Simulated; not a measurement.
# Cs2Gd2Hg2Se6, PBE: a self-consistent calculation at fixed positions

Program: an electronic-structure code (development build), plane waves with its own PAW datasets. The cell is strained, with displaced atoms. It was generated, and needn't be a real material.

## Input

Lengths are in Å, energies in eV and positions fractional. Keys for the starting density, mixing and convergence are left out.

```yaml
crystal:
  lattice:
    - [4.415597, -0.012686, -0.009461]
    - [2.231348, -8.204664, -0.019123]
    - [0.024589, -0.020149, -11.510613]
  atoms:
    - { symbol: Cs, position: [0.735195, 0.509779, 0.751963] }
    - { symbol: Cs, position: [0.240666, 0.492649, 0.251699] }
    - { symbol: Gd, position: [0.007399, 0.997262, 0.001392] }
    - { symbol: Gd, position: [0.986788, 0.99944, 0.50192] }
    - { symbol: Hg, position: [0.454761, 0.0899, 0.748441] }
    - { symbol: Hg, position: [0.548428, 0.911059, 0.253411] }
    - { symbol: Se, position: [0.37131, 0.244799, 0.951525] }
    - { symbol: Se, position: [0.619896, 0.757888, 0.460965] }
    - { symbol: Se, position: [0.613206, 0.759289, 0.043336] }
    - { symbol: Se, position: [0.377833, 0.244758, 0.546042] }
    - { symbol: Se, position: [0.073668, 0.870387, 0.743133] }
    - { symbol: Se, position: [0.931883, 0.120792, 0.24673] }
kpoints:
  mp_grid: { grid: [4, 3, 2], shift: [0.0, 0.0, 0.5] }
magnetization:
  spin_polarized: false
scf:
  occupations: { method: fermi_dirac }
  lower_state_search: "off"
hamiltonian:
  pseudopotentials: { kind: paw }
  xc: pbe
basis:
  ecutwfc: 420
```

## Result

- Free energy: -90447.5101 eV per cell, -7537.2925 eV per atom (its zero depends on the PAW datasets)
- Energy extrapolated to zero smearing: -90446.6396 eV per cell
- Valence electrons: 190
- k-points at the start of the run: 12
- Spin: not polarised

Electrons near each atom are the smooth valence density's integral over a sphere (radii in Å: Cs 1.40, Gd 1.40, Hg 1.40, Se 1.40). The spheres may overlap, only waves up to 11 Å⁻¹ are summed, and the values aren't ionic charges.

| Atom | Electrons |
|---|---|
| Cs 1 | 6.67 |
| Cs 2 | 6.67 |
| Gd 3 | 15.71 |
| Gd 4 | 15.72 |
| Hg 5 | 18.55 |
| Hg 6 | 18.54 |
| Se 7 | 14.95 |
| Se 8 | 14.94 |
| Se 9 | 14.96 |
| Se 10 | 14.96 |
| Se 11 | 14.95 |
| Se 12 | 14.97 |

Long-wave Fourier components of the smooth valence density, as its integral over the cell times exp(-iG·r), in electrons:

| h k l | d, Å | Re | Im |
|---|---|---|---|
| 0 0 1 | 11.511 | -1.12 | 1.21 |
| 0 1 0 | 8.198 | 73.2 | 0.93 |
| 0 1 1 | 6.689 | 13.1 | -1.32 |
| 0 1 -1 | 6.667 | -14.3 | 0.12 |
| 0 0 2 | 5.755 | 2.80 | -2.07 |
| 0 1 2 | 4.718 | -4.90 | -0.97 |
| 0 1 -2 | 4.703 | -6.74 | 2.66 |
| 1 1 0 | 4.270 | -17.0 | 0.72 |
| 1 0 0 | 4.258 | -17.9 | -0.69 |
| 0 2 0 | 4.099 | -2.81 | 1.40 |
| 1 1 1 | 4.010 | -16.7 | -2.64 |
| 1 0 1 | 3.997 | 20.4 | -3.36 |
| 1 1 -1 | 3.997 | 17.2 | -2.31 |
| 1 0 -1 | 3.989 | -19.7 | -0.66 |

This state isn't known to be the ground state.
